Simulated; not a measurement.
# Pb2Ni3S2, PBE +U: a self-consistent calculation at fixed positions

Program: an electronic-structure code (development build), plane waves with its own PAW datasets. The cell is strained, with displaced atoms. It was generated, and needn't be a real material.

## Input

Lengths are in Å, energies in eV and positions fractional. Keys for the starting density, mixing and convergence are left out.

```yaml
crystal:
  lattice:
    - [2.881035, -1.463944, -4.5534]
    - [0.139131, 3.331695, -4.610964]
    - [2.770652, 1.560869, 4.451536]
  atoms:
    - { symbol: Pb, position: [0.941226, 0.017162, 0.950513] }
    - { symbol: Pb, position: [0.516935, 0.491475, 0.512707] }
    - { symbol: Ni, position: [0.507735, 3.4e-05, 0.503859], spin: 2.0 }
    - { symbol: Ni, position: [0.00331, 0.50063, 0.505627], spin: -2.0 }
    - { symbol: Ni, position: [0.962246, 0.028401, 0.482823], spin: -2.0 }
    - { symbol: S, position: [0.298963, 0.289311, 0.847262] }
    - { symbol: S, position: [0.733378, 0.717324, 0.148514] }
kpoints:
  mp_grid: { grid: [4, 4, 4], shift: [0.5, 0.0, 0.0] }
magnetization:
  spin_polarized: true
scf:
  occupations: { method: methfessel_paxton, width: 0.0288 }
hamiltonian:
  pseudopotentials: { kind: paw }
  xc: pbe
  hubbard:
    projectors: all-electron-ortho-atomic
    sites:
      - { species: Ni, l: d, u_eff: 1.07 }
      - { species: S, l: p, u_eff: 0.0 }
    v: [{ species: [Ni, S], l: [d, p], v: 1.42, r_cut: 2.608 }]
basis:
  ecutwfc: 420
```

## Result

- Free energy: -43136.6367 eV per cell, -6162.3767 eV per atom (its zero depends on the PAW datasets)
- Energy extrapolated to zero smearing: -43136.6367 eV per cell
- Valence electrons: 94
- k-points at the start of the run: 32
- Spin: collinear
- Total spin moment of the cell: about -0.1 μB

Electrons near each atom are the smooth valence density's integral over a sphere (radii in Å: Pb 1.40, Ni 1.38, S 1.32). The spheres may overlap, only waves up to 11 Å⁻¹ are summed, and the values aren't ionic charges. The spin moments are the program's own, from other spheres that don't overlap.

| Atom | Electrons | Spin moment, μB |
|---|---|---|
| Pb 1 | 12.06 | 0.00 |
| Pb 2 | 12.07 | 0.00 |
| Ni 3 | 17.92 | -0.01 |
| Ni 4 | 17.82 | -0.01 |
| Ni 5 | 17.76 | -0.09 |
| S 6 | 5.43 | -0.01 |
| S 7 | 5.40 | -0.01 |

Long-wave Fourier components of the smooth valence density, as its integral over the cell times exp(-iG·r), in electrons:

| h k l | d, Å | Re | Im |
|---|---|---|---|
| 0 1 0 | 4.623 | 13.7 | -4.38 |
| 0 0 1 | 4.573 | -42.9 | 3.28 |
| 1 0 0 | 4.545 | 13.0 | 9.12 |
| 1 1 -1 | 4.533 | 14.2 | -0.02 |
| 1 1 0 | 4.107 | -3.29 | 4.89 |
| 0 1 -1 | 3.911 | -3.43 | 2.06 |
| 1 0 -1 | 3.863 | -2.97 | -1.51 |
| 0 1 1 | 2.842 | 3.75 | 2.00 |
| 1 2 -1 | 2.841 | 5.60 | 1.30 |
| 1 0 1 | 2.823 | 2.95 | -2.01 |
| 2 1 -1 | 2.787 | 4.85 | -1.08 |
| 1 -1 0 | 2.761 | 2.95 | 7.89 |
| 1 1 -2 | 2.735 | 2.77 | -4.76 |
| 1 2 0 | 2.471 | 14.2 | -0.60 |

This state isn't known to be the ground state.
